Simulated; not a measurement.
# Sr2O6NH3, PBE: a self-consistent calculation at fixed positions

Program: an electronic-structure code (development build), plane waves with its own PAW datasets. The cell is a known structure type with other elements put in, then strained and with its atoms displaced. It was generated, and needn't be a real material.

## Input

Lengths are in Å, energies in eV and positions fractional. Keys for the starting density, mixing and convergence are left out.

```yaml
crystal:
  lattice:
    - [3.343819, 5.862218, -0.009003]
    - [-3.438132, 5.91667, -0.075975]
    - [0.036873, -0.027013, 3.718944]
  atoms:
    - { symbol: Sr, position: [0.334236, 0.328753, 0.00361] }
    - { symbol: Sr, position: [0.670164, 0.674003, 0.002037] }
    - { symbol: O, position: [0.184163, 0.997304, 0.996978] }
    - { symbol: O, position: [0.997873, 0.825685, 0.013003] }
    - { symbol: O, position: [0.836261, 0.170564, 0.999051] }
    - { symbol: "N", position: [0.009493, 0.999435, 0.011357] }
    - { symbol: O, position: [0.430122, 0.557052, 0.500178] }
    - { symbol: O, position: [0.555698, 0.004036, 0.494155] }
    - { symbol: O, position: [0.991755, 0.451298, 0.503782] }
    - { symbol: H, position: [0.298532, 0.695851, 0.496665] }
    - { symbol: H, position: [0.681166, 0.008293, 0.506503] }
    - { symbol: H, position: [0.000552, 0.31048, 0.504152] }
kpoints:
  mp_grid: { grid: [3, 3, 5], shift: [0.5, 0.0, 0.0] }
magnetization:
  spin_polarized: false
scf:
  occupations: { method: fermi_dirac }
  lower_state_search: "off"
hamiltonian:
  pseudopotentials: { kind: paw }
  xc: pbe
basis:
  ecutwfc: 420
```

## Result

- Free energy: -10927.2862 eV per cell, -910.6072 eV per atom (its zero depends on the PAW datasets)
- Energy extrapolated to zero smearing: -10927.2862 eV per cell
- Valence electrons: 64
- k-points at the start of the run: 23
- Spin: not polarised

Electrons near each atom are the smooth valence density's integral over a sphere (radii in Å: Sr 1.40, O 0.95, N 1.02, H 0.66). The spheres may overlap, only waves up to 11 Å⁻¹ are summed, and the values aren't ionic charges.

| Atom | Electrons |
|---|---|
| Sr 1 | 7.98 |
| Sr 2 | 7.97 |
| O 3 | 6.20 |
| O 4 | 6.06 |
| O 5 | 6.21 |
| N 6 | 7.52 |
| O 7 | 5.85 |
| O 8 | 5.92 |
| O 9 | 5.84 |
| H 10 | 1.20 |
| H 11 | 1.39 |
| H 12 | 1.16 |

Long-wave Fourier components of the smooth valence density, as its integral over the cell times exp(-iG·r), in electrons:

| h k l | d, Å | Re | Im |
|---|---|---|---|
| 0 1 0 | 5.917 | 2.81 | 0.37 |
| 1 1 0 | 5.888 | 1.41 | 0.26 |
| 1 0 0 | 5.836 | 2.57 | -0.62 |
| 0 0 1 | 3.718 | 12.6 | -0.77 |
| 1 2 0 | 3.421 | 8.82 | 2.66 |
| 1 -1 0 | 3.390 | 8.41 | 3.06 |
| 2 1 0 | 3.374 | 9.32 | -5.23 |
| 0 1 -1 | 3.183 | 11.1 | 0.54 |
| 1 1 -1 | 3.164 | 9.77 | -0.61 |
| 1 0 1 | 3.150 | 10.9 | -0.33 |
| 1 1 1 | 3.124 | 10.8 | -1.00 |
| 1 0 -1 | 3.122 | 10.8 | 0.02 |
| 0 1 1 | 3.114 | 11.7 | -0.41 |
| 0 2 0 | 2.958 | 8.49 | -0.48 |

This state isn't known to be the ground state.
